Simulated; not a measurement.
# Li2S2H2InTe, r2SCAN: a self-consistent calculation at fixed positions

Program: an electronic-structure code (development build), plane waves with its own PAW datasets. The cell is a stack of two films. It was generated, and needn't be a real material.

## Input

Lengths are in Å, energies in eV and positions fractional. Keys for the starting density, mixing and convergence are left out.

```yaml
crystal:
  lattice:
    - [5.8556, 0.013515, -0.011351]
    - [-0.009084, -3.93095, 0.00011]
    - [-0.013115, -0.000188, 6.773452]
  atoms:
    - { symbol: Li, position: [0.57174, 0.752616, 0.464897] }
    - { symbol: Li, position: [0.042279, 0.751679, 0.441379] }
    - { symbol: S, position: [0.328188, 0.267428, 0.420076] }
    - { symbol: S, position: [0.786323, 0.754667, 0.164789] }
    - { symbol: H, position: [0.802671, 0.417656, 0.146565] }
    - { symbol: H, position: [0.289318, 0.246322, 0.223319] }
    - { symbol: In, position: [0.518902, 0.971377, 0.757263] }
    - { symbol: Te, position: [0.987767, 0.979932, 0.75998] }
kpoints:
  mp_grid: { grid: [3, 5, 3], shift: [0.5, 0.5, 0.5] }
magnetization:
  spin_polarized: false
scf:
  occupations: { method: fermi_dirac }
  lower_state_search: "off"
hamiltonian:
  pseudopotentials: { kind: paw }
  xc: r2scan
basis:
  ecutwfc: 500
```

## Result

- Free energy: -14862.3371 eV per cell, -1857.7921 eV per atom (its zero depends on the PAW datasets)
- Energy extrapolated to zero smearing: -14862.2931 eV per cell
- Valence electrons: 49
- k-points at the start of the run: 23
- Spin: not polarised

Electrons near each atom are the smooth valence density's integral over a sphere (radii in Å: Li 1.40, S 1.32, H 0.66, In 1.40, Te 1.40). The spheres may overlap, only waves up to 11 Å⁻¹ are summed, and the values aren't ionic charges.

| Atom | Electrons |
|---|---|
| Li 1 | 3.17 |
| Li 2 | 3.01 |
| S 3 | 5.56 |
| S 4 | 5.51 |
| H 5 | 0.76 |
| H 6 | 0.74 |
| In 7 | 11.42 |
| Te 8 | 14.14 |

Long-wave Fourier components of the smooth valence density, as its integral over the cell times exp(-iG·r), in electrons:

| h k l | d, Å | Re | Im |
|---|---|---|---|
| 0 0 1 | 6.773 | -4.76 | 15.5 |
| 1 0 0 | 5.856 | 1.92 | 3.26 |
| 1 0 -1 | 4.438 | 3.11 | 2.92 |
| 1 0 1 | 4.421 | 2.12 | 7.72 |
| 0 1 0 | 3.931 | 19.5 | 6.48 |
| 0 1 1 | 3.400 | -0.40 | 19.5 |
| 0 1 -1 | 3.400 | 2.17 | -18.5 |
| 0 0 2 | 3.387 | -15.9 | 3.28 |
| 1 -1 0 | 3.271 | 8.64 | -0.54 |
| 1 1 0 | 3.257 | -4.43 | 3.59 |
| 1 -1 -1 | 2.948 | 2.42 | 1.94 |
| 1 -1 1 | 2.943 | -4.51 | -1.09 |
| 1 1 -1 | 2.938 | 1.32 | -6.58 |
| 1 0 -2 | 2.937 | -6.99 | -2.58 |

This state isn't known to be the ground state.
